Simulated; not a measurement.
# B15N16, r2SCAN: a self-consistent calculation at fixed positions

Program: an electronic-structure code (development build), plane waves with its own PAW datasets. The cell is a slab in vacuum. It was generated, and needn't be a real material.

## Input

Lengths are in Å, energies in eV and positions fractional. Keys for the starting density, mixing and convergence are left out.

```yaml
crystal:
  lattice:
    - [10.06383196, 0.0, 0.0]
    - [-5.03191598, 8.71553413, 0.0]
    - [0.0, 0.0, 12.0]
  atoms:
    - { symbol: B, position: [0.0, 0.25, 0.5] }
    - { symbol: B, position: [0.0, 0.5, 0.5] }
    - { symbol: B, position: [0.0, 0.75, 0.5] }
    - { symbol: B, position: [0.25, 0.0, 0.5] }
    - { symbol: B, position: [0.25, 0.25, 0.5] }
    - { symbol: B, position: [0.25, 0.5, 0.5] }
    - { symbol: B, position: [0.25, 0.75, 0.5] }
    - { symbol: B, position: [0.5, 0.0, 0.5] }
    - { symbol: B, position: [0.5, 0.25, 0.5] }
    - { symbol: B, position: [0.5, 0.5, 0.5] }
    - { symbol: B, position: [0.5, 0.75, 0.5] }
    - { symbol: B, position: [0.75, 0.0, 0.5] }
    - { symbol: B, position: [0.75, 0.25, 0.5] }
    - { symbol: B, position: [0.75, 0.5, 0.5] }
    - { symbol: B, position: [0.75, 0.75, 0.5] }
    - { symbol: "N", position: [0.083333333, 0.166666667, 0.5], spin: 1.0 }
    - { symbol: "N", position: [0.083333333, 0.416666667, 0.5] }
    - { symbol: "N", position: [0.083333333, 0.666666667, 0.5] }
    - { symbol: "N", position: [0.083333333, 0.916666667, 0.5], spin: 1.0 }
    - { symbol: "N", position: [0.333333333, 0.166666667, 0.5] }
    - { symbol: "N", position: [0.333333333, 0.416666667, 0.5] }
    - { symbol: "N", position: [0.333333333, 0.666666667, 0.5] }
    - { symbol: "N", position: [0.333333333, 0.916666667, 0.5] }
    - { symbol: "N", position: [0.583333333, 0.166666667, 0.5] }
    - { symbol: "N", position: [0.583333333, 0.416666667, 0.5] }
    - { symbol: "N", position: [0.583333333, 0.666666667, 0.5] }
    - { symbol: "N", position: [0.583333333, 0.916666667, 0.5] }
    - { symbol: "N", position: [0.833333333, 0.166666667, 0.5] }
    - { symbol: "N", position: [0.833333333, 0.416666667, 0.5] }
    - { symbol: "N", position: [0.833333333, 0.666666667, 0.5] }
    - { symbol: "N", position: [0.833333333, 0.916666667, 0.5], spin: 1.0 }
kpoints:
  mp_grid: { grid: [2, 2, 1], shift: [0.0, 0.0, 0.0] }
magnetization:
  spin_polarized: true
scf:
  occupations: { method: fermi_dirac }
hamiltonian:
  pseudopotentials: { kind: paw }
  xc: r2scan
basis:
  ecutwfc: 500
```

## Result

- Free energy: -8538.0870 eV per cell, -275.4222 eV per atom (its zero depends on the PAW datasets)
- Energy extrapolated to zero smearing: -8538.0108 eV per cell
- Valence electrons: 125
- k-points at the start of the run: 2
- Spin: collinear
- Total spin moment of the cell: about 3.0 μB

Electrons near each atom are the smooth valence density's integral over a sphere (radii in Å: B 1.15, N 1.02). The spheres may overlap, only waves up to 11 Å⁻¹ are summed, and the values aren't ionic charges. The spin moments are the program's own, from other spheres that don't overlap.

| Atom | Electrons | Spin moment, μB |
|---|---|---|
| B 1 | 4.41 | 0.00 |
| B 2 | 4.42 | 0.00 |
| B 3 | 4.41 | 0.00 |
| B 4 | 4.41 | 0.00 |
| B 5 | 4.41 | 0.00 |
| B 6 | 4.42 | 0.00 |
| B 7 | 4.42 | 0.00 |
| B 8 | 4.42 | 0.00 |
| B 9 | 4.43 | 0.00 |
| B 10 | 4.42 | 0.00 |
| B 11 | 4.42 | 0.00 |
| B 12 | 4.41 | 0.00 |
| B 13 | 4.43 | 0.00 |
| B 14 | 4.43 | 0.00 |
| B 15 | 4.41 | 0.00 |
| N 16 | 5.06 | 0.48 |
| N 17 | 5.52 | 0.03 |
| N 18 | 5.52 | 0.03 |
| N 19 | 5.06 | 0.48 |
| N 20 | 5.52 | 0.04 |
| N 21 | 5.52 | 0.03 |
| N 22 | 5.53 | 0.02 |
| N 23 | 5.52 | 0.03 |
| N 24 | 5.53 | 0.02 |
| N 25 | 5.53 | 0.02 |
| N 26 | 5.52 | 0.03 |
| N 27 | 5.52 | 0.03 |
| N 28 | 5.52 | 0.04 |
| N 29 | 5.53 | 0.02 |
| N 30 | 5.52 | 0.04 |
| N 31 | 5.06 | 0.48 |

Long-wave Fourier components of the smooth valence density, as its integral over the cell times exp(-iG·r), in electrons:

| h k l | d, Å | Re | Im |
|---|---|---|---|
| 0 0 1 | 12.000 | -121 | 0.00 |
| 0 1 0 | 8.716 | -2.52 | 0.00 |
| 1 0 0 | 8.716 | -2.52 | 0.00 |
| 1 -1 0 | 8.716 | -2.52 | 0.00 |
| 0 1 1 | 7.052 | 2.43 | 0.00 |
| 0 1 -1 | 7.052 | 2.43 | 0.00 |
| 1 0 1 | 7.052 | 2.43 | 0.00 |
| 1 0 -1 | 7.052 | 2.43 | 0.00 |
| 1 -1 1 | 7.052 | 2.43 | 0.00 |
| 1 -1 -1 | 7.052 | 2.43 | 0.00 |
| 0 0 2 | 6.000 | 109 | 0.00 |
| 1 1 0 | 5.032 | -2.05 | 0.00 |
| 1 -2 0 | 5.032 | -2.05 | 0.00 |
| 2 -1 0 | 5.032 | -2.05 | 0.00 |

This state isn't known to be the ground state.
